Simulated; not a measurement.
# PSi2TbNi2, r2SCAN: a self-consistent calculation at fixed positions

Program: an electronic-structure code (development build), plane waves with its own PAW datasets. The cell is a known structure type with other elements put in, at an estimated volume. It was generated, and needn't be a real material.

## Input

Lengths are in Å, energies in eV and positions fractional. Keys for the starting density, mixing and convergence are left out.

```yaml
crystal:
  lattice:
    - [0.0, 4.021598, 0.0]
    - [4.021598, 0.0, 0.0]
    - [2.010799, 2.010799, -5.922277]
  atoms:
    - { symbol: P, position: [0.0, 0.0, 0.0] }
    - { symbol: Si, position: [0.1425, 0.1425, 0.715] }
    - { symbol: Si, position: [0.8575, 0.8575, 0.285] }
    - { symbol: Tb, position: [0.5, 0.5, 0.0] }
    - { symbol: Ni, position: [0.75, 0.25, 0.5] }
    - { symbol: Ni, position: [0.25, 0.75, 0.5] }
kpoints:
  mp_grid: { grid: [5, 5, 3], shift: [0.0, 0.0, 0.5] }
magnetization:
  spin_polarized: false
scf:
  occupations: { method: fermi_dirac, width: 0.0115 }
hamiltonian:
  pseudopotentials: { kind: paw }
  xc: r2scan
basis:
  ecutwfc: 500
```

## Result

- Free energy: -23675.2656 eV per cell, -3945.8776 eV per atom (its zero depends on the PAW datasets)
- Energy extrapolated to zero smearing: -23675.2638 eV per cell
- Valence electrons: 68
- k-points at the start of the run: 38 (the crystal's symmetry wasn't imposed)
- Spin: not polarised

Electrons near each atom are the smooth valence density's integral over a sphere (radii in Å: P 1.39, Si 1.40, Tb 1.40, Ni 1.38). The spheres may overlap, only waves up to 11 Å⁻¹ are summed, and the values aren't ionic charges.

| Atom | Electrons |
|---|---|
| P 1 | 6.12 |
| Si 2 | 4.46 |
| Si 3 | 4.46 |
| Tb 4 | 16.84 |
| Ni 5 | 17.72 |
| Ni 6 | 17.72 |

Long-wave Fourier components of the smooth valence density, as its integral over the cell times exp(-iG·r), in electrons:

| h k l | d, Å | Re | Im |
|---|---|---|---|
| 0 0 1 | 5.922 | -14.5 | 0.00 |
| 0 1 0 | 3.808 | -8.46 | 0.00 |
| 0 1 1 | 3.808 | -8.46 | 0.00 |
| 1 0 0 | 3.808 | -8.46 | 0.00 |
| 1 0 1 | 3.808 | -8.46 | 0.00 |
| 0 0 2 | 2.961 | 38.3 | 0.00 |
| 1 1 1 | 2.844 | -11.8 | 0.00 |
| 1 -1 0 | 2.844 | -11.8 | 0.00 |
| 0 1 2 | 2.817 | -10.9 | 0.00 |
| 0 1 -1 | 2.817 | -11.0 | 0.00 |
| 1 0 2 | 2.817 | -10.9 | 0.00 |
| 1 0 -1 | 2.817 | -10.9 | 0.00 |
| 1 1 0 | 2.563 | 36.3 | 0.00 |
| 1 1 2 | 2.563 | 36.3 | 0.00 |

This state isn't known to be the ground state.
